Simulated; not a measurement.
# Br8Ga2Pd, revPBE: a self-consistent calculation at fixed positions

Program: an electronic-structure code (development build), plane waves with its own PAW datasets. The cell is a known structure type with other elements put in, then strained and with its atoms displaced. It was generated, and needn't be a real material.

## Input

Lengths are in Å, energies in eV and positions fractional. Keys for the starting density, mixing and convergence are left out.

```yaml
crystal:
  lattice:
    - [6.1508, 3.835567, 0.076536]
    - [6.225256, -3.954982, 0.004388]
    - [0.59936, -0.070159, -7.220791]
  atoms:
    - { symbol: Br, position: [0.191758, 0.085946, 0.352289] }
    - { symbol: Br, position: [0.839564, 0.835931, 0.633919] }
    - { symbol: Br, position: [0.285244, 0.902645, 0.846242] }
    - { symbol: Br, position: [0.084275, 0.670531, 0.142973] }
    - { symbol: Br, position: [0.663748, 0.122606, 0.120793] }
    - { symbol: Br, position: [0.897197, 0.300517, 0.864039] }
    - { symbol: Br, position: [0.377643, 0.395932, 0.672429] }
    - { symbol: Br, position: [0.609882, 0.605884, 0.306376] }
    - { symbol: Ga, position: [0.196501, 0.209405, 0.670343] }
    - { symbol: Ga, position: [0.768582, 0.779262, 0.325886] }
    - { symbol: Pd, position: [8.2e-05, 0.021585, 0.00397], spin: 1.0 }
kpoints:
  mp_grid: { grid: [3, 3, 3], shift: [0.0, 0.5, 0.0] }
magnetization:
  spin_polarized: true
scf:
  occupations: { method: cold, width: 0.1397 }
hamiltonian:
  pseudopotentials: { kind: paw }
  xc: revpbe
basis:
  ecutwfc: 420
```

## Result

- Free energy: -36858.2938 eV per cell, -3350.7540 eV per atom (its zero depends on the PAW datasets)
- Energy extrapolated to zero smearing: -36858.2938 eV per cell
- Valence electrons: 100
- k-points at the start of the run: 14
- Spin: collinear, with every site's spin moment under 0.01 μB

Electrons near each atom are the smooth valence density's integral over a sphere (radii in Å: Br 1.40, Ga 1.40, Pd 1.40). The spheres may overlap, only waves up to 11 Å⁻¹ are summed, and the values aren't ionic charges.

| Atom | Electrons |
|---|---|
| Br 1 | 6.05 |
| Br 2 | 6.06 |
| Br 3 | 6.42 |
| Br 4 | 6.13 |
| Br 5 | 6.17 |
| Br 6 | 6.60 |
| Br 7 | 6.10 |
| Br 8 | 6.29 |
| Ga 9 | 12.15 |
| Ga 10 | 12.28 |
| Pd 11 | 18.03 |

Long-wave Fourier components of the smooth valence density, as its integral over the cell times exp(-iG·r), in electrons:

| h k l | d, Å | Re | Im |
|---|---|---|---|
| 0 0 1 | 7.224 | 8.07 | -0.61 |
| 0 1 0 | 6.639 | 24.4 | -1.10 |
| 1 0 0 | 6.534 | 23.3 | -0.44 |
| 1 1 0 | 6.169 | -0.89 | -4.93 |
| 0 1 1 | 5.032 | 35.4 | -3.67 |
| 1 0 1 | 4.907 | 36.1 | 4.37 |
| 1 1 1 | 4.878 | 34.4 | 1.10 |
| 1 0 -1 | 4.787 | -4.84 | -1.87 |
| 0 1 -1 | 4.756 | -7.28 | -4.61 |
| 1 1 -1 | 4.525 | 21.2 | -1.74 |
| 1 -1 0 | 3.894 | 35.5 | -0.44 |
| 1 2 0 | 3.664 | -2.68 | -10.1 |
| 0 0 2 | 3.612 | -6.79 | -1.85 |
| 2 1 0 | 3.611 | -4.39 | -5.70 |

This state isn't known to be the ground state.
